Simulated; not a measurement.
# Yb3Pd3Tl3, PBE: a self-consistent calculation at fixed positions

Program: an electronic-structure code (development build), plane waves with its own PAW datasets. The cell is strained, with displaced atoms. It was generated, and needn't be a real material.

## Input

Lengths are in Å, energies in eV and positions fractional. Keys for the starting density, mixing and convergence are left out.

```yaml
crystal:
  lattice:
    - [3.945336, 6.803445, 0.200576]
    - [-3.687896, 6.654812, 0.209283]
    - [-0.004398, 0.119527, 3.873147]
  symmetry: { detect: false, time_reversal: true }
  atoms:
    - { symbol: Yb, position: [0.550475, 0.442498, 0.472763], spin: 1.0 }
    - { symbol: Yb, position: [0.453003, 0.991792, 0.481212], spin: 1.0 }
    - { symbol: Yb, position: [0.972587, 0.586075, 0.47744], spin: 1.0 }
    - { symbol: Pd, position: [0.989187, 0.968788, 0.520387], spin: 1.0 }
    - { symbol: Pd, position: [0.294659, 0.354958, 0.997206], spin: 1.0 }
    - { symbol: Pd, position: [0.684139, 0.649032, 0.036202], spin: 1.0 }
    - { symbol: Tl, position: [0.222448, 0.764121, 0.059123] }
    - { symbol: Tl, position: [0.766021, 0.029433, 0.987237] }
    - { symbol: Tl, position: [0.986381, 0.216049, 0.030079] }
kpoints:
  mp_grid: { grid: [3, 3, 5], shift: [0.0, 0.5, 0.0] }
magnetization:
  spin_polarized: true
scf:
  occupations: { method: fermi_dirac }
  lower_state_search: standard
hamiltonian:
  pseudopotentials: { kind: paw }
  xc: pbe
basis:
  ecutwfc: 420
```

## Result

- Free energy: -96638.3614 eV per cell, -10737.5957 eV per atom (its zero depends on the PAW datasets)
- Energy extrapolated to zero smearing: -96638.1446 eV per cell
- Valence electrons: 165
- k-points at the start of the run: 23
- Spin: collinear, with every site's spin moment under 0.01 μB

Electrons near each atom are the smooth valence density's integral over a sphere (radii in Å: Yb 1.40, Pd 1.40, Tl 1.40). The spheres may overlap, only waves up to 11 Å⁻¹ are summed, and the values aren't ionic charges.

| Atom | Electrons |
|---|---|
| Yb 1 | 22.05 |
| Yb 2 | 22.00 |
| Yb 3 | 22.10 |
| Pd 4 | 17.84 |
| Pd 5 | 17.28 |
| Pd 6 | 17.36 |
| Tl 7 | 11.59 |
| Tl 8 | 11.68 |
| Tl 9 | 11.50 |

Long-wave Fourier components of the smooth valence density, as its integral over the cell times exp(-iG·r), in electrons:

| h k l | d, Å | Re | Im |
|---|---|---|---|
| 1 0 0 | 6.747 | -0.62 | 5.65 |
| 1 1 0 | 6.716 | -3.43 | 5.74 |
| 0 1 0 | 6.526 | -6.63 | 6.22 |
| 2 1 0 | 3.928 | 15.9 | 14.3 |
| 0 0 1 | 3.868 | -16.5 | -13.3 |
| 1 -1 0 | 3.814 | 14.1 | -13.0 |
| 1 2 0 | 3.798 | 13.1 | -9.84 |
| 1 1 1 | 3.444 | -3.58 | -3.09 |
| 1 0 1 | 3.396 | 4.64 | -0.57 |
| 0 1 1 | 3.377 | -0.03 | -1.88 |
| 2 0 0 | 3.373 | 31.1 | 4.64 |
| 2 2 0 | 3.358 | 39.2 | 7.37 |
| 1 0 -1 | 3.317 | 4.09 | -7.01 |
| 0 1 -1 | 3.280 | -7.91 | -13.8 |

This state isn't known to be the ground state.
